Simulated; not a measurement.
# Rb2Zn8As3P3, r2SCAN: a self-consistent calculation at fixed positions

Program: an electronic-structure code (development build), plane waves with its own PAW datasets. The cell is a stack of two films. It was generated, and needn't be a real material.

## Input

Lengths are in Å, energies in eV and positions fractional. Keys for the starting density, mixing and convergence are left out.

```yaml
crystal:
  lattice:
    - [10.110321, -0.050174, -0.086155]
    - [-0.02022, 4.096984, -0.037016]
    - [-0.07758, -0.082711, 9.186754]
  atoms:
    - { symbol: Rb, position: [0.229703, 0.278972, 0.122284] }
    - { symbol: Zn, position: [0.892468, 0.244811, 0.355847] }
    - { symbol: Zn, position: [0.889764, 0.757518, 0.118518] }
    - { symbol: Zn, position: [0.588395, 0.281168, 0.352265] }
    - { symbol: Zn, position: [0.576415, 0.748279, 0.121742] }
    - { symbol: As, position: [0.022859, 0.791277, 0.34774] }
    - { symbol: As, position: [0.45133, 0.758296, 0.351561] }
    - { symbol: As, position: [0.730748, 0.266416, 0.11992] }
    - { symbol: Rb, position: [0.534822, 0.504963, 0.843073] }
    - { symbol: Zn, position: [0.204691, 0.515166, 0.632958] }
    - { symbol: Zn, position: [0.191768, 0.03543, 0.842207] }
    - { symbol: Zn, position: [0.882505, 0.54202, 0.618035] }
    - { symbol: Zn, position: [0.88583, 0.015544, 0.849043] }
    - { symbol: P, position: [0.324746, 0.009478, 0.625194] }
    - { symbol: P, position: [0.764346, 0.040118, 0.630526] }
    - { symbol: P, position: [0.040679, 0.533053, 0.841052] }
kpoints:
  mp_grid: { grid: [2, 5, 2], shift: [0.5, 0.5, 0.0] }
magnetization:
  spin_polarized: false
scf:
  occupations: { method: fermi_dirac }
  lower_state_search: "off"
hamiltonian:
  pseudopotentials: { kind: paw }
  xc: r2scan
basis:
  ecutwfc: 500
```

## Result

- Free energy: -50033.0797 eV per cell, -3127.0675 eV per atom (its zero depends on the PAW datasets)
- Energy extrapolated to zero smearing: -50033.0428 eV per cell
- Valence electrons: 174
- k-points at the start of the run: 10
- Spin: not polarised

Electrons near each atom are the smooth valence density's integral over a sphere (radii in Å: Rb 1.40, Zn 1.40, As 1.40, P 1.39). The spheres may overlap, only waves up to 11 Å⁻¹ are summed, and the values aren't ionic charges.

| Atom | Electrons |
|---|---|
| Rb 1 | 7.47 |
| Zn 2 | 11.30 |
| Zn 3 | 11.18 |
| Zn 4 | 11.18 |
| Zn 5 | 11.26 |
| As 6 | 14.13 |
| As 7 | 14.04 |
| As 8 | 14.20 |
| Rb 9 | 7.48 |
| Zn 10 | 11.23 |
| Zn 11 | 11.25 |
| Zn 12 | 11.29 |
| Zn 13 | 11.21 |
| P 14 | 4.39 |
| P 15 | 4.47 |
| P 16 | 4.54 |

Long-wave Fourier components of the smooth valence density, as its integral over the cell times exp(-iG·r), in electrons:

| h k l | d, Å | Re | Im |
|---|---|---|---|
| 1 0 0 | 10.109 | 17.0 | 20.3 |
| 0 0 1 | 9.185 | -0.53 | -20.3 |
| 1 0 -1 | 6.856 | -25.1 | -5.99 |
| 1 0 1 | 6.741 | 19.4 | 25.4 |
| 2 0 0 | 5.054 | 8.16 | 8.60 |
| 0 0 2 | 4.592 | -22.4 | 5.16 |
| 2 0 -1 | 4.460 | -11.8 | 12.7 |
| 2 0 1 | 4.396 | -17.3 | -34.4 |
| 1 0 -2 | 4.208 | -12.9 | 2.34 |
| 1 0 2 | 4.154 | 8.34 | 3.36 |
| 0 1 0 | 4.096 | -2.30 | 6.51 |
| 1 -1 0 | 3.810 | -2.90 | -2.39 |
| 1 1 0 | 3.783 | 17.4 | 0.07 |
| 0 1 -1 | 3.767 | 7.56 | -2.59 |

This state isn't known to be the ground state.
